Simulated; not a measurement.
# Pt2Mo, PBE: a self-consistent calculation at fixed positions

Program: an electronic-structure code (development build), plane waves with its own PAW datasets. The cell is strained, with displaced atoms. It was generated, and needn't be a real material.

## Input

Lengths are in Å, energies in eV and positions fractional. Keys for the starting density, mixing and convergence are left out.

```yaml
crystal:
  lattice:
    - [0.011231, -0.071858, 4.04623]
    - [2.633774, 0.013095, 0.007886]
    - [1.330916, 4.098568, -2.094862]
  atoms:
    - { symbol: Pt, position: [0.379211, 0.57988, 0.701693] }
    - { symbol: Pt, position: [0.595331, 0.453994, 0.253042] }
    - { symbol: Mo, position: [0.054898, 0.960423, 0.045703] }
kpoints:
  mp_grid: { grid: [5, 7, 5], shift: [0.5, 0.5, 0.5] }
magnetization:
  spin_polarized: false
scf:
  occupations: { method: fermi_dirac, width: 0.0155 }
  lower_state_search: "off"
hamiltonian:
  pseudopotentials: { kind: paw }
  xc: pbe
basis:
  ecutwfc: 420
```

## Result

- Free energy: -29999.5998 eV per cell, -9999.8666 eV per atom (its zero depends on the PAW datasets)
- Energy extrapolated to zero smearing: -29999.5988 eV per cell
- Valence electrons: 50
- k-points at the start of the run: 88
- Spin: not polarised

Electrons near each atom are the smooth valence density's integral over a sphere (radii in Å: Pt 1.40, Mo 1.40). The spheres may overlap, only waves up to 11 Å⁻¹ are summed, and the values aren't ionic charges.

| Atom | Electrons |
|---|---|
| Pt 1 | 17.50 |
| Pt 2 | 17.84 |
| Mo 3 | 13.39 |

Long-wave Fourier components of the smooth valence density, as its integral over the cell times exp(-iG·r), in electrons:

| h k l | d, Å | Re | Im |
|---|---|---|---|
| 0 0 1 | 4.054 | 5.22 | -3.39 |
| 1 0 -1 | 3.673 | -3.29 | 0.28 |
| 1 0 0 | 3.567 | -10.8 | -4.67 |
| 0 1 1 | 2.512 | 2.03 | -0.41 |
| 0 1 0 | 2.498 | -10.4 | 3.31 |
| 1 0 -2 | 2.286 | 19.8 | -1.74 |
| 1 1 0 | 2.213 | 19.5 | -0.87 |
| 1 0 1 | 2.210 | 14.9 | -0.60 |
| 1 -1 -1 | 2.201 | 16.6 | -1.01 |
| 0 0 2 | 2.027 | -8.11 | -5.99 |
| 2 0 -1 | 2.022 | 16.1 | -1.50 |
| 1 -1 -2 | 1.958 | -4.74 | 0.80 |
| 1 1 -1 | 1.952 | 5.54 | 0.54 |
| 1 1 1 | 1.933 | -1.31 | -2.15 |

This state isn't known to be the ground state.
